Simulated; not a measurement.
# Mg2B4, RPBE: a self-consistent calculation at fixed positions

Program: an electronic-structure code (development build), plane waves with its own PAW datasets. The cell is strained, with displaced atoms. It was generated, and needn't be a real material.

## Input

Lengths are in Å, energies in eV and positions fractional. Keys for the starting density, mixing and convergence are left out.

```yaml
crystal:
  lattice:
    - [1.581562, 2.722154, -3.637542]
    - [-1.568561, 2.691084, -0.017897]
    - [1.575566, 2.671565, 3.596491]
  atoms:
    - { symbol: Mg, position: [0.013209, 0.984745, 0.998655] }
    - { symbol: Mg, position: [0.50785, 0.990043, 0.495319] }
    - { symbol: B, position: [0.412758, 0.352927, 0.917175] }
    - { symbol: B, position: [0.904171, 0.31575, 0.418814] }
    - { symbol: B, position: [0.096442, 0.633294, 0.608599] }
    - { symbol: B, position: [0.587741, 0.628136, 0.103044] }
kpoints:
  mp_grid: { grid: [4, 7, 4], shift: [0.5, 0.0, 0.0] }
magnetization:
  spin_polarized: false
scf:
  occupations: { method: fermi_dirac, width: 0.105 }
  lower_state_search: "off"
hamiltonian:
  pseudopotentials: { kind: paw }
  xc: rpbe
basis:
  ecutwfc: 420
```

## Result

- Free energy: -4481.7783 eV per cell, -746.9630 eV per atom (its zero depends on the PAW datasets)
- Energy extrapolated to zero smearing: -4481.7533 eV per cell
- Valence electrons: 32
- k-points at the start of the run: 56
- Spin: not polarised

Electrons near each atom are the smooth valence density's integral over a sphere (radii in Å: Mg 1.40, B 1.15). The spheres may overlap, only waves up to 11 Å⁻¹ are summed, and the values aren't ionic charges.

| Atom | Electrons |
|---|---|
| Mg 1 | 9.20 |
| Mg 2 | 9.21 |
| B 3 | 3.16 |
| B 4 | 3.08 |
| B 5 | 3.10 |
| B 6 | 3.15 |

Long-wave Fourier components of the smooth valence density, as its integral over the cell times exp(-iG·r), in electrons:

| h k l | d, Å | Re | Im |
|---|---|---|---|
| 1 0 0 | 4.367 | -0.15 | -0.28 |
| 0 0 1 | 4.332 | 0.04 | -0.09 |
| 1 0 -1 | 3.617 | 7.96 | -1.88 |
| 1 1 0 | 2.873 | 0.53 | 0.04 |
| 0 1 1 | 2.849 | -0.42 | 0.08 |
| 1 0 1 | 2.722 | 11.7 | -0.50 |
| 0 1 0 | 2.713 | 10.6 | 0.77 |
| 1 1 1 | 2.694 | 11.2 | 0.34 |
| 2 0 -1 | 2.212 | 0.05 | -0.29 |
| 1 0 -2 | 2.198 | 0.00 | 0.10 |
| 2 0 0 | 2.184 | 13.1 | -1.60 |
| 1 1 -1 | 2.176 | 13.8 | 0.23 |
| 2 1 0 | 2.175 | 13.4 | -0.48 |
| 0 0 2 | 2.166 | 13.0 | 0.31 |

This state isn't known to be the ground state.
